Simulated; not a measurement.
# GeLiMgPd, PBE: a self-consistent calculation at fixed positions

Program: an electronic-structure code (development build), plane waves with its own PAW datasets. The cell is a known structure type with other elements put in, then strained and with its atoms displaced. It was generated, and needn't be a real material.

## Input

Lengths are in Å, energies in eV and positions fractional. Keys for the starting density, mixing and convergence are left out.

```yaml
crystal:
  lattice:
    - [-0.006619, 2.960283, 3.009095]
    - [3.023013, -0.070065, 3.072541]
    - [3.022438, 3.023153, -0.06949]
  atoms:
    - { symbol: Ge, position: [0.918724, 0.026491, 0.000934] }
    - { symbol: Li, position: [0.688584, 0.831934, 0.722635] }
    - { symbol: Mg, position: [0.525472, 0.544102, 0.46957] }
    - { symbol: Pd, position: [0.237059, 0.277224, 0.280459] }
kpoints:
  mp_grid: { grid: [5, 5, 5], shift: [0.0, 0.5, 0.0] }
magnetization:
  spin_polarized: false
scf:
  occupations: { method: fermi_dirac }
  lower_state_search: "off"
hamiltonian:
  pseudopotentials: { kind: paw }
  xc: pbe
basis:
  ecutwfc: 420
```

## Result

- Free energy: -13397.7744 eV per cell, -3349.4436 eV per atom (its zero depends on the PAW datasets)
- Energy extrapolated to zero smearing: -13397.7592 eV per cell
- Valence electrons: 45
- k-points at the start of the run: 63
- Spin: not polarised

Electrons near each atom are the smooth valence density's integral over a sphere (radii in Å: Ge 1.40, Li 1.40, Mg 1.40, Pd 1.40). The spheres may overlap, only waves up to 11 Å⁻¹ are summed, and the values aren't ionic charges.

| Atom | Electrons |
|---|---|
| Ge 1 | 13.19 |
| Li 2 | 3.15 |
| Mg 3 | 9.33 |
| Pd 4 | 17.58 |

Long-wave Fourier components of the smooth valence density, as its integral over the cell times exp(-iG·r), in electrons:

| h k l | d, Å | Re | Im |
|---|---|---|---|
| 0 1 0 | 3.564 | 1.91 | -10.8 |
| 0 0 1 | 3.563 | 0.21 | -12.4 |
| 1 0 0 | 3.467 | 1.94 | -4.68 |
| 1 1 1 | 3.457 | 6.21 | 15.7 |
| 1 1 0 | 3.073 | 2.00 | 1.59 |
| 0 1 1 | 3.026 | 3.94 | 2.55 |
| 1 0 1 | 3.025 | 2.38 | 5.23 |
| 0 1 -1 | 2.204 | 22.8 | -4.81 |
| 1 0 -1 | 2.159 | 21.7 | 4.25 |
| 1 2 1 | 2.154 | 21.5 | -5.93 |
| 1 -1 0 | 2.142 | 20.7 | 8.71 |
| 1 1 2 | 2.137 | 21.9 | -1.17 |
| 2 1 1 | 2.110 | 19.6 | 2.39 |
| 1 1 -1 | 1.871 | 3.08 | 0.39 |

This state isn't known to be the ground state.
